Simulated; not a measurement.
# O2Cl2Ni2, BLYP with spin-orbit coupling: a self-consistent calculation at fixed positions

Program: an electronic-structure code (development build), plane waves with its own PAW datasets. The cell is a known structure type with other elements put in, at an estimated volume. It was generated, and needn't be a real material.

## Input

Lengths are in Å, energies in eV and positions fractional. Keys for the starting density, mixing and convergence are left out.

```yaml
crystal:
  lattice:
    - [3.627288, 0.0, 0.0]
    - [0.0, 3.220104, 0.0]
    - [0.0, 0.0, 7.707747]
  atoms:
    - { symbol: O, position: [0.75, 0.75, 0.9446] }
    - { symbol: O, position: [0.25, 0.25, 0.0554] }
    - { symbol: Cl, position: [0.25, 0.25, 0.66804] }
    - { symbol: Cl, position: [0.75, 0.75, 0.33196] }
    - { symbol: Ni, position: [0.25, 0.75, 0.88068], spin: 2, spin_axis: [0.0, 0.0, 1.0] }
    - { symbol: Ni, position: [0.75, 0.25, 0.11932], spin: -2, spin_axis: [0.0, 0.0, 1.0] }
kpoints:
  mp_grid: { grid: [5, 6, 3], shift: [0.0, 0.0, 0.0] }
magnetization:
  noncollinear: true
  spin_orbit: true
scf:
  occupations: { method: fermi_dirac }
hamiltonian:
  pseudopotentials: { kind: paw_fr }
  xc: blyp
basis:
  ecutwfc: 420
```

## Result

- Free energy: -15004.1826 eV per cell, -2500.6971 eV per atom (its zero depends on the PAW datasets)
- Energy extrapolated to zero smearing: -15004.1206 eV per cell
- Valence electrons: 62
- k-points at the start of the run: 28
- Spin: spinor wavefunctions
- Total spin moment of the cell: about (0.0, 0.0, 0.0) μB

Electrons near each atom are the smooth valence density's integral over a sphere (radii in Å: O 0.95, Cl 1.28, Ni 1.38). The spheres may overlap, only waves up to 11 Å⁻¹ are summed, and the values aren't ionic charges. The spin moments are the program's own, under a smooth weight round each atom that overlaps its neighbours', so an atom can show some of a neighbour's spin and they needn't add up to the total.

| Atom | Electrons | Spin moment (x, y, z), μB |
|---|---|---|
| O 1 | 5.64 | 0.00, 0.00, 0.00 |
| O 2 | 5.64 | 0.00, 0.00, 0.00 |
| Cl 3 | 6.18 | 0.00, 0.00, 0.10 |
| Cl 4 | 6.18 | 0.00, 0.00, -0.10 |
| Ni 5 | 18.11 | 0.00, 0.00, 0.62 |
| Ni 6 | 18.11 | 0.00, 0.00, -0.62 |

Long-wave Fourier components of the smooth valence density, as its integral over the cell times exp(-iG·r), in electrons:

| h k l | d, Å | Re | Im |
|---|---|---|---|
| 0 0 1 | 7.708 | 29.5 | 0.00 |
| 0 0 2 | 3.854 | 4.95 | 0.00 |
| 1 0 1 | 3.282 | 22.6 | 0.00 |
| 1 0 -1 | 3.282 | -22.6 | 0.00 |
| 0 1 1 | 2.971 | -15.2 | 0.00 |
| 0 1 -1 | 2.971 | 15.2 | 0.00 |
| 1 0 2 | 2.641 | 15.3 | 0.00 |
| 1 0 -2 | 2.641 | -15.3 | 0.00 |
| 0 0 3 | 2.569 | -6.21 | 0.00 |
| 0 1 2 | 2.471 | -33.4 | 0.00 |
| 0 1 -2 | 2.471 | 33.4 | 0.00 |
| 1 1 0 | 2.408 | 11.8 | 0.00 |
| 1 -1 0 | 2.408 | -11.8 | 0.00 |
| 1 1 1 | 2.299 | 12.3 | 0.00 |

This state isn't known to be the ground state.
